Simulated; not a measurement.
# Cr2O6Y2, PBEsol +U: a self-consistent calculation at fixed positions

Program: an electronic-structure code (development build), plane waves with its own PAW datasets. The cell is a known structure type with other elements put in, at an estimated volume. It was generated, and needn't be a real material.

## Input

Lengths are in Å, energies in eV and positions fractional. Keys for the starting density, mixing and convergence are left out.

```yaml
crystal:
  lattice:
    - [0.0, 3.99636869, 3.99636869]
    - [3.99636869, 0.0, 3.99636869]
    - [3.99636869, 3.99636869, 0.0]
  atoms:
    - { symbol: Cr, position: [0.0, 0.0, 0.0], spin: 3.0 }
    - { symbol: Cr, position: [0.5, 0.5, 0.5], spin: -3.0 }
    - { symbol: O, position: [0.75, 0.25, 0.25] }
    - { symbol: O, position: [0.25, 0.75, 0.75] }
    - { symbol: O, position: [0.25, 0.75, 0.25] }
    - { symbol: O, position: [0.75, 0.25, 0.75] }
    - { symbol: O, position: [0.25, 0.25, 0.75] }
    - { symbol: O, position: [0.75, 0.75, 0.25] }
    - { symbol: "Y", position: [0.25, 0.25, 0.25] }
    - { symbol: "Y", position: [0.75, 0.75, 0.75] }
kpoints:
  mp_grid: { grid: [4, 4, 4], shift: [0.0, 0.0, 0.0] }
magnetization:
  spin_polarized: true
scf:
  occupations: { method: fermi_dirac }
hamiltonian:
  pseudopotentials: { kind: paw }
  xc: pbesol
  hubbard:
    projectors: all-electron-ortho-atomic
    sites: [{ species: Cr, l: d, u_eff: 1.91 }]
basis:
  ecutwfc: 420
```

## Result

- Free energy: -17660.2549 eV per cell, -1766.0255 eV per atom (its zero depends on the PAW datasets)
- Energy extrapolated to zero smearing: -17660.2549 eV per cell
- Valence electrons: 86
- k-points at the start of the run: 8
- Spin: collinear
- Total spin moment of the cell: about 0.0 μB

Electrons near each atom are the smooth valence density's integral over a sphere (radii in Å: Cr 1.40, O 0.95, Y 1.40). The spheres may overlap, only waves up to 11 Å⁻¹ are summed, and the values aren't ionic charges. The spin moments are the program's own, from other spheres that don't overlap.

| Atom | Electrons | Spin moment, μB |
|---|---|---|
| Cr 1 | 14.01 | 2.38 |
| Cr 2 | 14.01 | -2.38 |
| O 3 | 5.63 | 0.00 |
| O 4 | 5.63 | 0.00 |
| O 5 | 5.63 | 0.00 |
| O 6 | 5.63 | 0.00 |
| O 7 | 5.63 | 0.00 |
| O 8 | 5.63 | 0.00 |
| Y 9 | 8.49 | 0.00 |
| Y 10 | 8.49 | 0.00 |

Long-wave Fourier components of the smooth valence density, as its integral over the cell times exp(-iG·r), in electrons:

| h k l | d, Å | Re | Im |
|---|---|---|---|
| 0 1 1 | 3.996 | 18.5 | 0.00 |
| 1 0 1 | 3.996 | 18.5 | 0.00 |
| 1 1 0 | 3.996 | 18.5 | 0.00 |
| 0 1 -1 | 2.826 | 18.7 | 0.00 |
| 1 0 -1 | 2.826 | 18.7 | 0.00 |
| 1 -1 0 | 2.826 | 18.7 | 0.00 |
| 1 2 1 | 2.826 | 18.7 | 0.00 |
| 2 1 1 | 2.826 | 18.7 | 0.00 |
| 1 1 2 | 2.826 | 18.7 | 0.00 |
| 0 2 0 | 2.307 | -13.6 | 0.00 |
| 2 0 0 | 2.307 | -13.6 | 0.00 |
| 0 0 2 | 2.307 | -13.6 | 0.00 |
| 2 2 2 | 2.307 | -13.6 | 0.00 |
| 0 2 2 | 1.998 | 36.7 | 0.00 |

This state isn't known to be the ground state.
